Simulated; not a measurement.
# CoF2, PBE0: a self-consistent calculation at fixed positions

Program: an electronic-structure code (development build), plane waves with its own PAW datasets. The cell is a known structure type with other elements put in, at an estimated volume. It was generated, and needn't be a real material.

## Input

Lengths are in Å, energies in eV and positions fractional. Keys for the starting density, mixing and convergence are left out.

```yaml
crystal:
  lattice:
    - [0.0, 2.419635, 2.419635]
    - [2.419635, 0.0, 2.419635]
    - [2.419635, 2.419635, 0.0]
  atoms:
    - { symbol: Co, position: [0.0, 0.0, 0.0], spin: 3.0 }
    - { symbol: F, position: [0.25, 0.25, 0.25] }
    - { symbol: F, position: [0.75, 0.75, 0.75] }
kpoints:
  mp_grid: { grid: [4, 4, 4], shift: [0, 0, 0] }
magnetization:
  spin_polarized: true
scf:
  occupations: { method: methfessel_paxton, width: 0.065 }
hamiltonian:
  pseudopotentials: { kind: paw }
  xc: pbe0
basis:
  ecutwfc: 420
```

## Result

The hybrid ran on the mesh above. Its free energy and density were then corrected to a 6×6×6 mesh, by adding the change that a PBE run showed between the two meshes.

- Free energy: -6742.3357 eV per cell, -2247.4452 eV per atom (its zero depends on the PAW datasets)
- Valence electrons: 31
- k-points at the start of the run: 8
- Spin: collinear
- Total spin moment of the cell: about 3.0 μB

Electrons near each atom are the smooth valence density's integral over a sphere (radii in Å: Co 1.39, F 0.96). The spheres may overlap, only waves up to 11 Å⁻¹ are summed, and the values aren't ionic charges. The spin moments are the program's own, from other spheres that don't overlap.

| Atom | Electrons | Spin moment, μB |
|---|---|---|
| Co 1 | 16.33 | 2.69 |
| F 2 | 6.81 | 0.10 |
| F 3 | 6.81 | 0.10 |

Long-wave Fourier components of the smooth valence density, as the integral over the cell of the density times exp(-iG·r), in electrons:

| h k l | d, Å | Re | Im |
|---|---|---|---|
| 0 0 1 | 2.794 | 12.0 | 0.00 |
| 0 1 0 | 2.794 | 12.0 | 0.00 |
| 1 0 0 | 2.794 | 12.0 | 0.00 |
| 1 1 1 | 2.794 | 12.0 | 0.00 |
| 0 1 1 | 2.420 | 1.45 | 0.00 |
| 1 0 1 | 2.420 | 1.45 | 0.00 |
| 1 1 0 | 2.420 | 1.45 | 0.00 |
| 1 2 1 | 1.711 | 14.9 | 0.00 |
| 2 1 1 | 1.711 | 14.9 | 0.00 |
| 0 1 -1 | 1.711 | 14.9 | 0.00 |
| 1 0 -1 | 1.711 | 14.9 | 0.00 |
| 1 1 2 | 1.711 | 14.9 | 0.00 |
| 1 -1 0 | 1.711 | 14.9 | 0.00 |
| 0 1 2 | 1.459 | 6.96 | 0.00 |

This state isn't known to be the ground state. The atoms' spin moments are those before the correction to the finer mesh. A hybrid can settle in a wrong state on a partly filled d or f shell, so these values are doubtful.
